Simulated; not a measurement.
# O4Co2Ag2, r2SCAN: a self-consistent calculation at fixed positions

Program: an electronic-structure code (development build), plane waves with its own PAW datasets. The cell is a known structure type with other elements put in, at an estimated volume. It was generated, and needn't be a real material. It carries a charge of -1 e.

## Input

Lengths are in Å, energies in eV and positions fractional. Keys for the starting density, mixing and convergence are left out.

```yaml
crystal:
  lattice:
    - [5.84341807, 0.0, 0.0]
    - [0.0, 2.79553994, 0.0]
    - [-1.88141606, 0.0, 5.75414889]
  atoms:
    - { symbol: O, position: [0.2969, 0.504, 0.3561] }
    - { symbol: O, position: [0.7031, 0.004, 0.1439] }
    - { symbol: O, position: [0.7031, 0.496, 0.6439] }
    - { symbol: O, position: [0.2969, 0.996, 0.8561] }
    - { symbol: Co, position: [0.5, 0.0, 0.5], spin: 3.0 }
    - { symbol: Co, position: [0.5, 0.5, 0.0], spin: -3.0 }
    - { symbol: Ag, position: [0.0, 0.0, 0.0] }
    - { symbol: Ag, position: [0.0, 0.5, 0.5] }
kpoints:
  mp_grid: { grid: [3, 6, 3], shift: [0.0, 0.0, 0.0] }
magnetization:
  spin_polarized: true
scf:
  occupations: { method: tetrahedron }
hamiltonian:
  pseudopotentials: { kind: paw }
  xc: r2scan
total_charge: -1
basis:
  ecutwfc: 500
```

## Result

- Free energy: -27727.8980 eV per cell, -3465.9873 eV per atom (its zero depends on the PAW datasets)
- Valence electrons: 97
- k-points at the start of the run: 28
- Spin: collinear
- Total spin moment of the cell: about 0.0 μB

Electrons near each atom are the smooth valence density's integral over a sphere (radii in Å: O 0.95, Co 1.39, Ag 1.40). The spheres may overlap, only waves up to 11 Å⁻¹ are summed, and the values aren't ionic charges. The spin moments are the program's own, from other spheres that don't overlap.

| Atom | Electrons | Spin moment, μB |
|---|---|---|
| O 1 | 5.74 | 0.01 |
| O 2 | 5.74 | -0.01 |
| O 3 | 5.74 | 0.01 |
| O 4 | 5.74 | -0.01 |
| Co 5 | 17.60 | 1.20 |
| Co 6 | 17.60 | -1.20 |
| Ag 7 | 18.15 | -0.02 |
| Ag 8 | 18.15 | 0.02 |

Long-wave Fourier components of the smooth valence density, as the integral over the cell of the density times exp(-iG·r), in electrons:

| h k l | d, Å | Re | Im |
|---|---|---|---|
| 1 0 0 | 5.554 | -3.73 | 0.00 |
| 1 0 -2 | 2.958 | -14.9 | 0.00 |
| 0 0 2 | 2.877 | 44.8 | 0.00 |
| 2 0 0 | 2.777 | 33.9 | 0.00 |
| 0 1 1 | 2.514 | 8.90 | 0.00 |
| 0 1 -1 | 2.514 | 8.90 | 0.00 |
| 1 1 0 | 2.497 | 0.34 | 0.00 |
| 1 -1 0 | 2.497 | -0.34 | 0.00 |
| 1 1 -1 | 2.417 | 29.2 | 0.00 |
| 1 -1 -1 | 2.417 | 29.2 | 0.00 |
| 2 0 -2 | 2.406 | 54.3 | 0.00 |
| 1 0 2 | 2.281 | 12.8 | 0.00 |
| 1 1 1 | 2.182 | 47.2 | 0.00 |
| 1 -1 1 | 2.182 | 47.2 | 0.00 |

This state isn't known to be the ground state.
